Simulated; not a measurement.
# O2Bi2F2Ca2, a composed functional: a self-consistent calculation at fixed positions

Program: an electronic-structure code (development build), plane waves with its own PAW datasets. The cell is strained, with displaced atoms. It was generated, and needn't be a real material.

## Input

Lengths are in Å, energies in eV and positions fractional. Keys for the starting density, mixing and convergence are left out.

```yaml
crystal:
  lattice:
    - [2.641924, 2.691769, 0.014327]
    - [2.650885, -2.70073, -0.001383]
    - [-0.032818, -0.039833, -13.634561]
  atoms:
    - { symbol: O, position: [0.220828, 0.246117, 0.996553] }
    - { symbol: O, position: [0.715751, 0.747616, 0.997893] }
    - { symbol: Bi, position: [0.31054, 0.732835, 0.913763] }
    - { symbol: Bi, position: [0.777923, 0.287251, 0.116056] }
    - { symbol: F, position: [0.24099, 0.241424, 0.494192] }
    - { symbol: F, position: [0.722843, 0.765941, 0.493422] }
    - { symbol: Ca, position: [0.23299, 0.76216, 0.607711] }
    - { symbol: Ca, position: [0.744771, 0.283066, 0.399317] }
kpoints:
  mp_grid: { grid: [5, 5, 2], shift: [0.0, 0.5, 0.5] }
magnetization:
  spin_polarized: false
scf:
  occupations: { method: fermi_dirac }
  lower_state_search: "off"
hamiltonian:
  pseudopotentials: { kind: paw }
  xc: { exchange: pbe, correlation: lda }
basis:
  ecutwfc: 420
```

## Result

- Free energy: -31454.1961 eV per cell, -3931.7745 eV per atom (its zero depends on the PAW datasets)
- Energy extrapolated to zero smearing: -31454.1467 eV per cell
- Valence electrons: 76
- k-points at the start of the run: 25
- Spin: not polarised

Electrons near each atom are the smooth valence density's integral over a sphere (radii in Å: O 0.95, Bi 1.40, F 0.96, Ca 1.40). The spheres may overlap, only waves up to 11 Å⁻¹ are summed, and the values aren't ionic charges.

| Atom | Electrons |
|---|---|
| O 1 | 5.68 |
| O 2 | 5.78 |
| Bi 3 | 13.03 |
| Bi 4 | 12.62 |
| F 5 | 6.76 |
| F 6 | 6.76 |
| Ca 7 | 8.35 |
| Ca 8 | 8.47 |

Long-wave Fourier components of the smooth valence density, as its integral over the cell times exp(-iG·r), in electrons:

| h k l | d, Å | Re | Im |
|---|---|---|---|
| 0 0 1 | 13.634 | 5.96 | -2.17 |
| 0 0 2 | 6.817 | 36.5 | -0.31 |
| 0 0 3 | 4.545 | -3.37 | 0.71 |
| 0 1 0 | 3.784 | -3.14 | 0.26 |
| 1 0 0 | 3.771 | -2.23 | 0.52 |
| 0 1 1 | 3.647 | -21.1 | 3.30 |
| 0 1 -1 | 3.645 | 15.8 | -0.66 |
| 1 0 -1 | 3.642 | -20.0 | 1.52 |
| 1 0 1 | 3.627 | 16.8 | -3.02 |
| 0 0 4 | 3.409 | -2.85 | 8.98 |
| 1 0 -2 | 3.310 | -6.13 | 2.77 |
| 0 1 2 | 3.309 | -4.46 | 2.12 |
| 0 1 -2 | 3.307 | 4.54 | 2.92 |
| 1 0 2 | 3.289 | 2.03 | -7.40 |

This state isn't known to be the ground state.
